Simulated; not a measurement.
# Ru2Pd2Dy2, PBE: a self-consistent calculation at fixed positions

Program: an electronic-structure code (development build), plane waves with its own PAW datasets. The cell is a known structure type with other elements put in, at an estimated volume. It was generated, and needn't be a real material.

## Input

Lengths are in Å, energies in eV and positions fractional. Keys for the starting density, mixing and convergence are left out.

```yaml
crystal:
  lattice:
    - [4.129411, 0.0, 0.0]
    - [0.0, 4.129411, 0.0]
    - [0.0, 0.0, 6.517207]
  atoms:
    - { symbol: Ru, position: [0.75, 0.25, 0.0] }
    - { symbol: Ru, position: [0.25, 0.75, 0.0] }
    - { symbol: Pd, position: [0.25, 0.25, 0.175] }
    - { symbol: Pd, position: [0.75, 0.75, 0.825] }
    - { symbol: Dy, position: [0.25, 0.25, 0.679] }
    - { symbol: Dy, position: [0.75, 0.75, 0.321] }
kpoints:
  mp_grid: { grid: [4, 4, 3], shift: [0.5, 0.5, 0.0] }
magnetization:
  spin_polarized: false
scf:
  occupations: { method: fermi_dirac }
  lower_state_search: "off"
hamiltonian:
  pseudopotentials: { kind: paw }
  xc: pbe
basis:
  ecutwfc: 420
```

## Result

- Free energy: -46904.4494 eV per cell, -7817.4082 eV per atom (its zero depends on the PAW datasets)
- Energy extrapolated to zero smearing: -46903.6622 eV per cell
- Valence electrons: 108
- k-points at the start of the run: 6
- Spin: not polarised

Electrons near each atom are the smooth valence density's integral over a sphere (radii in Å: Ru 1.40, Pd 1.40, Dy 1.40). The spheres may overlap, only waves up to 11 Å⁻¹ are summed, and the values aren't ionic charges.

| Atom | Electrons |
|---|---|
| Ru 1 | 15.76 |
| Ru 2 | 15.76 |
| Pd 3 | 18.00 |
| Pd 4 | 18.00 |
| Dy 5 | 17.99 |
| Dy 6 | 17.99 |

Long-wave Fourier components of the smooth valence density, as its integral over the cell times exp(-iG·r), in electrons:

| h k l | d, Å | Re | Im |
|---|---|---|---|
| 0 0 1 | 6.517 | 28.0 | 0.00 |
| 0 1 1 | 3.488 | 2.19 | 0.00 |
| 0 1 -1 | 3.488 | -2.19 | 0.00 |
| 1 0 1 | 3.488 | 2.19 | 0.00 |
| 1 0 -1 | 3.488 | -2.19 | 0.00 |
| 0 0 2 | 3.259 | -10.9 | 0.00 |
| 1 1 0 | 2.920 | -28.8 | 0.00 |
| 1 -1 0 | 2.920 | 28.8 | 0.00 |
| 1 1 1 | 2.665 | 17.7 | 0.00 |
| 1 1 -1 | 2.665 | 17.7 | 0.00 |
| 1 -1 1 | 2.665 | -17.7 | 0.00 |
| 1 -1 -1 | 2.665 | -17.7 | 0.00 |
| 0 1 2 | 2.558 | -33.6 | 0.00 |
| 0 1 -2 | 2.558 | 33.6 | 0.00 |

This state isn't known to be the ground state.
